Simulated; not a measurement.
# Si8S8, PBE: a self-consistent calculation at fixed positions

Program: an electronic-structure code (development build), plane waves with its own PAW datasets. The cell is a known structure type with other elements put in, at an estimated volume. It was generated, and needn't be a real material.

## Input

Lengths are in Å, energies in eV and positions fractional. Keys for the starting density, mixing and convergence are left out.

```yaml
crystal:
  lattice:
    - [3.506469, 0.0, 0.0]
    - [-1.753234, 3.036695, 0.0]
    - [0.0, 0.0, 29.872687]
  atoms:
    - { symbol: Si, position: [0.0, 0.0, 0.0394] }
    - { symbol: Si, position: [0.0, 0.0, 0.5394] }
    - { symbol: S, position: [0.6667, 0.3333, 0.9255] }
    - { symbol: S, position: [0.3334, 0.6667, 0.4255] }
    - { symbol: Si, position: [0.3333, 0.6667, 0.2119] }
    - { symbol: Si, position: [0.6666, 0.3333, 0.7119] }
    - { symbol: Si, position: [0.3333, 0.6667, 0.288] }
    - { symbol: Si, position: [0.6666, 0.3333, 0.788] }
    - { symbol: Si, position: [0.0, 0.0, 0.962] }
    - { symbol: Si, position: [0.0, 0.0, 0.462] }
    - { symbol: S, position: [0.0, 0.0, 0.1781] }
    - { symbol: S, position: [0.0, 0.0, 0.6781] }
    - { symbol: S, position: [0.0, 0.0, 0.3274] }
    - { symbol: S, position: [0.0, 0.0, 0.8274] }
    - { symbol: S, position: [0.6667, 0.3333, 0.0752] }
    - { symbol: S, position: [0.3334, 0.6667, 0.5752] }
kpoints:
  mp_grid: { grid: [6, 6, 1], shift: [0.0, 0.0, 0.5] }
magnetization:
  spin_polarized: false
scf:
  occupations: { method: methfessel_paxton, width: 0.1085 }
  lower_state_search: "off"
hamiltonian:
  pseudopotentials: { kind: paw }
  xc: pbe
basis:
  ecutwfc: 420
```

## Result

- Free energy: -12301.5699 eV per cell, -768.8481 eV per atom (its zero depends on the PAW datasets)
- Energy extrapolated to zero smearing: -12301.5677 eV per cell
- Valence electrons: 80
- k-points at the start of the run: 13
- Spin: not polarised

Electrons near each atom are the smooth valence density's integral over a sphere (radii in Å: Si 1.40, S 1.32). The spheres may overlap, only waves up to 11 Å⁻¹ are summed, and the values aren't ionic charges.

| Atom | Electrons |
|---|---|
| Si 1 | 3.51 |
| Si 2 | 3.51 |
| S 3 | 5.42 |
| S 4 | 5.42 |
| Si 5 | 3.61 |
| Si 6 | 3.61 |
| Si 7 | 3.42 |
| Si 8 | 3.42 |
| Si 9 | 3.49 |
| Si 10 | 3.49 |
| S 11 | 5.48 |
| S 12 | 5.48 |
| S 13 | 5.36 |
| S 14 | 5.36 |
| S 15 | 5.43 |
| S 16 | 5.43 |

Long-wave Fourier components of the smooth valence density, as the integral over the cell of the density times exp(-iG·r), in electrons:

| h k l | d, Å | Re | Im |
|---|---|---|---|
| 0 0 2 | 14.936 | -0.10 | 0.29 |
| 0 0 4 | 7.468 | 2.10 | 0.36 |
| 0 0 6 | 4.979 | -0.36 | -1.54 |
| 0 0 8 | 3.734 | -26.5 | 1.85 |
| 0 1 0 | 3.037 | 7.32 | 0.00 |
| 1 0 0 | 3.037 | 7.32 | 0.00 |
| 1 -1 0 | 3.037 | 7.32 | 0.00 |
| 0 1 1 | 3.021 | 3.40 | -8.06 |
| 0 1 -1 | 3.021 | -3.40 | -8.06 |
| 1 0 1 | 3.021 | -3.40 | 8.05 |
| 1 0 -1 | 3.021 | 3.40 | 8.05 |
| 1 -1 1 | 3.021 | 3.40 | -8.05 |
| 1 -1 -1 | 3.021 | -3.40 | -8.05 |
| 0 0 10 | 2.987 | 0.00 | 0.07 |

This state isn't known to be the ground state.
